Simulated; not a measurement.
# Mn2P2Se2, r2SCAN: a self-consistent calculation at fixed positions

Program: an electronic-structure code (development build), plane waves with its own PAW datasets. The cell is a known structure type with other elements put in, at an estimated volume. It was generated, and needn't be a real material.

## Input

Lengths are in Å, energies in eV and positions fractional. Keys for the starting density, mixing and convergence are left out.

```yaml
crystal:
  lattice:
    - [0.0, 0.0, 4.782293]
    - [3.434204, 0.0, 0.0]
    - [1.717102, 6.115502, -2.391146]
  atoms:
    - { symbol: Mn, position: [0.6188, 0.8812, 0.2376] }
    - { symbol: Mn, position: [0.3812, 0.1188, 0.7624] }
    - { symbol: P, position: [0.221, 0.5, 0.0] }
    - { symbol: P, position: [0.779, 0.5, 0.0] }
    - { symbol: Se, position: [0.211, 0.789, 0.422] }
    - { symbol: Se, position: [0.789, 0.211, 0.578] }
kpoints:
  mp_grid: { grid: [4, 5, 3], shift: [0.0, 0.5, 0.0] }
magnetization:
  spin_polarized: false
scf:
  occupations: { method: fermi_dirac }
  lower_state_search: "off"
hamiltonian:
  pseudopotentials: { kind: paw }
  xc: r2scan
basis:
  ecutwfc: 500
```

## Result

- Free energy: -20280.7780 eV per cell, -3380.1297 eV per atom (its zero depends on the PAW datasets)
- Energy extrapolated to zero smearing: -20280.6519 eV per cell
- Valence electrons: 72
- k-points at the start of the run: 31
- Spin: not polarised

Electrons near each atom are the smooth valence density's integral over a sphere (radii in Å: Mn 1.40, P 1.39, Se 1.40). The spheres may overlap, only waves up to 11 Å⁻¹ are summed, and the values aren't ionic charges.

| Atom | Electrons |
|---|---|
| Mn 1 | 14.38 |
| Mn 2 | 14.38 |
| P 3 | 4.66 |
| P 4 | 4.66 |
| Se 5 | 14.95 |
| Se 6 | 14.95 |

Long-wave Fourier components of the smooth valence density, as its integral over the cell times exp(-iG·r), in electrons:

| h k l | d, Å | Re | Im |
|---|---|---|---|
| 0 0 1 | 6.115 | -15.5 | 0.00 |
| 1 0 0 | 4.454 | -10.8 | 0.00 |
| 1 0 -1 | 4.454 | -10.8 | 0.00 |
| 0 1 0 | 3.306 | 17.5 | 0.00 |
| 0 1 1 | 3.306 | 17.5 | 0.00 |
| 1 0 1 | 3.103 | -1.09 | 0.00 |
| 1 0 -2 | 3.103 | -1.09 | 0.00 |
| 0 0 2 | 3.058 | -4.96 | 0.00 |
| 1 1 0 | 2.789 | 0.34 | 0.00 |
| 1 -1 -1 | 2.789 | 0.34 | 0.00 |
| 0 1 2 | 2.627 | -27.4 | 0.00 |
| 0 1 -1 | 2.627 | -27.4 | 0.00 |
| 1 1 1 | 2.538 | -18.8 | 0.00 |
| 1 1 -1 | 2.538 | -18.8 | 0.00 |

This state isn't known to be the ground state.
